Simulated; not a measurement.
# SeNa2, HSE06: a self-consistent calculation at fixed positions

Program: an electronic-structure code (development build), plane waves with its own PAW datasets. The cell is a known structure type with other elements put in, at an estimated volume. It was generated, and needn't be a real material.

## Input

Lengths are in Å, energies in eV and positions fractional. Keys for the starting density, mixing and convergence are left out.

```yaml
crystal:
  lattice:
    - [0.0, 3.412462, 3.412462]
    - [3.412462, 0.0, 3.412462]
    - [3.412462, 3.412462, 0.0]
  atoms:
    - { symbol: Se, position: [0.0, 0.0, 0.0] }
    - { symbol: Na, position: [0.25, 0.25, 0.25] }
    - { symbol: Na, position: [0.75, 0.75, 0.75] }
kpoints:
  mp_grid: { grid: [3, 3, 3], shift: [0, 0, 0] }
magnetization:
  spin_polarized: false
scf:
  occupations: { method: fermi_dirac, width: 0.0652 }
hamiltonian:
  pseudopotentials: { kind: paw }
  xc: hse06
basis:
  ecutwfc: 420
```

## Result

The hybrid ran on the mesh above. Its free energy and density were then corrected to a 5×5×5 mesh, by adding the change that a PBE run showed between the two meshes.

- Free energy: -8447.1357 eV per cell, -2815.7119 eV per atom (its zero depends on the PAW datasets)
- Valence electrons: 34
- k-points at the start of the run: 4
- Spin: not polarised

Electrons near each atom are the smooth valence density's integral over a sphere (radii in Å: Se 1.40, Na 1.40). The spheres may overlap, only waves up to 11 Å⁻¹ are summed, and the values aren't ionic charges.

| Atom | Electrons |
|---|---|
| Se 1 | 15.07 |
| Na 2 | 8.25 |
| Na 3 | 8.25 |

Long-wave Fourier components of the smooth valence density, as its integral over the cell times exp(-iG·r), in electrons:

| h k l | d, Å | Re | Im |
|---|---|---|---|
| 0 0 1 | 3.940 | 12.8 | 0.00 |
| 0 1 0 | 3.940 | 12.8 | 0.00 |
| 1 0 0 | 3.940 | 12.8 | 0.00 |
| 1 1 1 | 3.940 | 12.8 | 0.00 |
| 0 1 1 | 3.413 | -2.11 | 0.00 |
| 1 0 1 | 3.413 | -2.11 | 0.00 |
| 1 1 0 | 3.413 | -2.11 | 0.00 |
| 1 1 2 | 2.413 | 21.2 | 0.00 |
| 1 2 1 | 2.413 | 21.2 | 0.00 |
| 1 -1 0 | 2.413 | 21.2 | 0.00 |
| 2 1 1 | 2.413 | 21.2 | 0.00 |
| 0 1 -1 | 2.413 | 21.2 | 0.00 |
| 1 0 -1 | 2.413 | 21.2 | 0.00 |
| 0 1 2 | 2.058 | 7.89 | 0.00 |

This state isn't known to be the ground state.
